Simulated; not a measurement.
# HgHf2Sb3, PBE: a self-consistent calculation at fixed positions

Program: an electronic-structure code (development build), plane waves with its own PAW datasets. The cell is a known structure type with other elements put in, then strained and with its atoms displaced. It was generated, and needn't be a real material.

## Input

Lengths are in Å, energies in eV and positions fractional. Keys for the starting density, mixing and convergence are left out.

```yaml
crystal:
  lattice:
    - [4.185638, -0.01241, -0.02755]
    - [-0.01241, 4.186339, -0.008864]
    - [-0.060806, -0.019563, 9.408144]
  atoms:
    - { symbol: Hg, position: [0.006289, 0.035105, 0.006175] }
    - { symbol: Hf, position: [0.963549, 0.502957, 0.736907] }
    - { symbol: Hf, position: [0.458075, 0.997349, 0.248762] }
    - { symbol: Sb, position: [0.539629, 0.475223, 0.009096] }
    - { symbol: Sb, position: [0.033196, 0.506881, 0.367599] }
    - { symbol: Sb, position: [0.473952, 0.011419, 0.613032] }
kpoints:
  mp_grid: { grid: [4, 4, 2], shift: [0.0, 0.0, 0.5] }
magnetization:
  spin_polarized: false
scf:
  occupations: { method: fermi_dirac }
  lower_state_search: "off"
hamiltonian:
  pseudopotentials: { kind: paw }
  xc: pbe
basis:
  ecutwfc: 420
```

## Result

- Free energy: -64710.0488 eV per cell, -10785.0081 eV per atom (its zero depends on the PAW datasets)
- Energy extrapolated to zero smearing: -64709.9797 eV per cell
- Valence electrons: 117
- k-points at the start of the run: 16
- Spin: not polarised

Electrons near each atom are the smooth valence density's integral over a sphere (radii in Å: Hg 1.40, Hf 1.40, Sb 1.40). The spheres may overlap, only waves up to 11 Å⁻¹ are summed, and the values aren't ionic charges.

| Atom | Electrons |
|---|---|
| Hg 1 | 18.71 |
| Hf 2 | 23.63 |
| Hf 3 | 23.74 |
| Sb 4 | 13.16 |
| Sb 5 | 13.06 |
| Sb 6 | 13.03 |

Long-wave Fourier components of the smooth valence density, as its integral over the cell times exp(-iG·r), in electrons:

| h k l | d, Å | Re | Im |
|---|---|---|---|
| 0 0 1 | 9.408 | 11.0 | -2.85 |
| 0 0 2 | 4.704 | -14.2 | -6.38 |
| 0 1 0 | 4.186 | 4.16 | -4.69 |
| 1 0 0 | 4.185 | 4.73 | -2.71 |
| 1 0 -1 | 3.843 | 13.8 | -19.5 |
| 0 1 -1 | 3.831 | 4.30 | 20.1 |
| 0 1 1 | 3.819 | 5.47 | -29.3 |
| 1 0 1 | 3.805 | -6.32 | 28.1 |
| 1 0 -2 | 3.147 | 0.73 | -13.0 |
| 0 0 3 | 3.136 | 38.0 | -0.28 |
| 0 1 -2 | 3.134 | 6.89 | 10.6 |
| 0 1 2 | 3.121 | 4.12 | -20.4 |
| 1 0 2 | 3.107 | 3.12 | 17.6 |
| 1 -1 0 | 2.969 | -30.1 | -10.3 |

This state isn't known to be the ground state.
